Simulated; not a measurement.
# Tl2S, a composed functional: a self-consistent calculation at fixed positions

Program: an electronic-structure code (development build), plane waves with its own PAW datasets. The cell is a crystal's, with a point defect. It was generated, and needn't be a real material.

## Input

Lengths are in Å, energies in eV and positions fractional. Keys for the starting density, mixing and convergence are left out.

```yaml
crystal:
  lattice:
    - [4.276898, -0.003337, -0.007265]
    - [-2.141339, 3.620441, 0.047451]
    - [-0.011794, 0.082138, 6.85683]
  atoms:
    - { symbol: Tl, position: [0.311198, 0.664196, 0.010941] }
    - { symbol: Tl, position: [0.660446, 0.309015, 0.492153] }
    - { symbol: S, position: [0.346668, 0.64804, 0.367828] }
kpoints:
  mp_grid: { grid: [5, 5, 3], shift: [0.5, 0.5, 0.0] }
magnetization:
  spin_polarized: false
scf:
  occupations: { method: cold, width: 0.0108 }
  lower_state_search: "off"
hamiltonian:
  pseudopotentials: { kind: paw }
  xc: { exchange: { pbe: 0.35, rpw86: 0.65 }, correlation: pbe }
basis:
  ecutwfc: 420
```

## Result

- Free energy: -23906.7465 eV per cell, -7968.9155 eV per atom (its zero depends on the PAW datasets)
- Energy extrapolated to zero smearing: -23906.7465 eV per cell
- Valence electrons: 32
- k-points at the start of the run: 38
- Spin: not polarised

Electrons near each atom are the smooth valence density's integral over a sphere (radii in Å: Tl 1.40, S 1.32). The spheres may overlap, only waves up to 11 Å⁻¹ are summed, and the values aren't ionic charges.

| Atom | Electrons |
|---|---|
| Tl 1 | 11.25 |
| Tl 2 | 11.35 |
| S 3 | 5.45 |

Long-wave Fourier components of the smooth valence density, as its integral over the cell times exp(-iG·r), in electrons:

| h k l | d, Å | Re | Im |
|---|---|---|---|
| 0 0 1 | 6.855 | -3.56 | -5.07 |
| 1 -1 0 | 3.684 | -11.1 | 3.33 |
| 1 0 0 | 3.679 | -9.60 | -3.59 |
| 0 1 0 | 3.618 | -9.30 | 2.19 |
| 0 0 2 | 3.428 | 15.2 | 2.92 |
| 1 -1 -1 | 3.266 | -1.68 | 8.91 |
| 1 0 1 | 3.255 | 0.32 | -10.0 |
| 0 1 1 | 3.232 | 1.99 | 13.4 |
| 1 0 -1 | 3.229 | 4.32 | -13.2 |
| 1 -1 1 | 3.225 | 2.82 | 11.1 |
| 0 1 -1 | 3.168 | -1.77 | 9.88 |
| 1 -1 -2 | 2.529 | -5.90 | 0.20 |
| 1 0 2 | 2.520 | -4.55 | -1.28 |
| 0 1 2 | 2.519 | -5.11 | -1.50 |

This state isn't known to be the ground state.
